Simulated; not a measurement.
# Se6Tl6B2, PBE: a self-consistent calculation at fixed positions

Program: an electronic-structure code (development build), plane waves with its own PAW datasets. The cell is a known structure type with other elements put in, at an estimated volume. It was generated, and needn't be a real material.

## Input

Lengths are in Å, energies in eV and positions fractional. Keys for the starting density, mixing and convergence are left out.

```yaml
crystal:
  lattice:
    - [5.675545, 0.0, 0.0]
    - [0.0, 10.111519, 0.0]
    - [-0.98634, 0.0, 6.90444]
  atoms:
    - { symbol: Se, position: [0.6772, 0.25, 0.4384] }
    - { symbol: Se, position: [0.3228, 0.75, 0.5616] }
    - { symbol: Tl, position: [0.7298, 0.5553, 0.329] }
    - { symbol: Tl, position: [0.2702, 0.0553, 0.671] }
    - { symbol: Tl, position: [0.2702, 0.4447, 0.671] }
    - { symbol: Tl, position: [0.7298, 0.9447, 0.329] }
    - { symbol: B, position: [0.396, 0.25, 0.254] }
    - { symbol: B, position: [0.604, 0.75, 0.746] }
    - { symbol: Se, position: [0.2461, 0.0858, 0.1722] }
    - { symbol: Se, position: [0.7539, 0.5858, 0.8278] }
    - { symbol: Se, position: [0.7539, 0.9142, 0.8278] }
    - { symbol: Se, position: [0.2461, 0.4142, 0.1722] }
    - { symbol: Tl, position: [0.8232, 0.25, 0.9746] }
    - { symbol: Tl, position: [0.1768, 0.75, 0.0254] }
kpoints:
  mp_grid: { grid: [3, 2, 3], shift: [0.0, 0.0, 0.0] }
magnetization:
  spin_polarized: false
scf:
  occupations: { method: fermi_dirac }
  lower_state_search: "off"
hamiltonian:
  pseudopotentials: { kind: paw }
  xc: pbe
basis:
  ecutwfc: 420
```

## Result

- Free energy: -101795.3859 eV per cell, -7271.0990 eV per atom (its zero depends on the PAW datasets)
- Energy extrapolated to zero smearing: -101795.3848 eV per cell
- Valence electrons: 180
- k-points at the start of the run: 10
- Spin: not polarised

Electrons near each atom are the smooth valence density's integral over a sphere (radii in Å: Se 1.40, Tl 1.40, B 1.15). The spheres may overlap, only waves up to 11 Å⁻¹ are summed, and the values aren't ionic charges.

| Atom | Electrons |
|---|---|
| Se 1 | 15.16 |
| Se 2 | 15.16 |
| Tl 3 | 11.14 |
| Tl 4 | 11.14 |
| Tl 5 | 11.14 |
| Tl 6 | 11.14 |
| B 7 | 3.19 |
| B 8 | 3.19 |
| Se 9 | 15.17 |
| Se 10 | 15.17 |
| Se 11 | 15.17 |
| Se 12 | 15.17 |
| Tl 13 | 11.16 |
| Tl 14 | 11.16 |

Long-wave Fourier components of the smooth valence density, as the integral over the cell of the density times exp(-iG·r), in electrons:

| h k l | d, Å | Re | Im |
|---|---|---|---|
| 0 0 1 | 6.904 | 1.01 | 0.00 |
| 0 1 1 | 5.702 | -25.2 | 0.00 |
| 0 1 -1 | 5.702 | 25.2 | 0.00 |
| 1 0 0 | 5.619 | -10.9 | 0.00 |
| 0 2 0 | 5.056 | 4.96 | 0.00 |
| 1 1 0 | 4.911 | -1.82 | 0.00 |
| 1 -1 0 | 4.911 | 1.82 | 0.00 |
| 1 0 -1 | 4.695 | 32.6 | 0.00 |
| 1 1 -1 | 4.258 | -18.8 | 0.00 |
| 1 -1 -1 | 4.258 | 18.8 | 0.00 |
| 1 0 1 | 4.084 | 10.8 | 0.00 |
| 0 2 1 | 4.079 | 4.52 | 0.00 |
| 0 2 -1 | 4.079 | 4.52 | 0.00 |
| 1 1 1 | 3.787 | -5.94 | 0.00 |

This state isn't known to be the ground state.
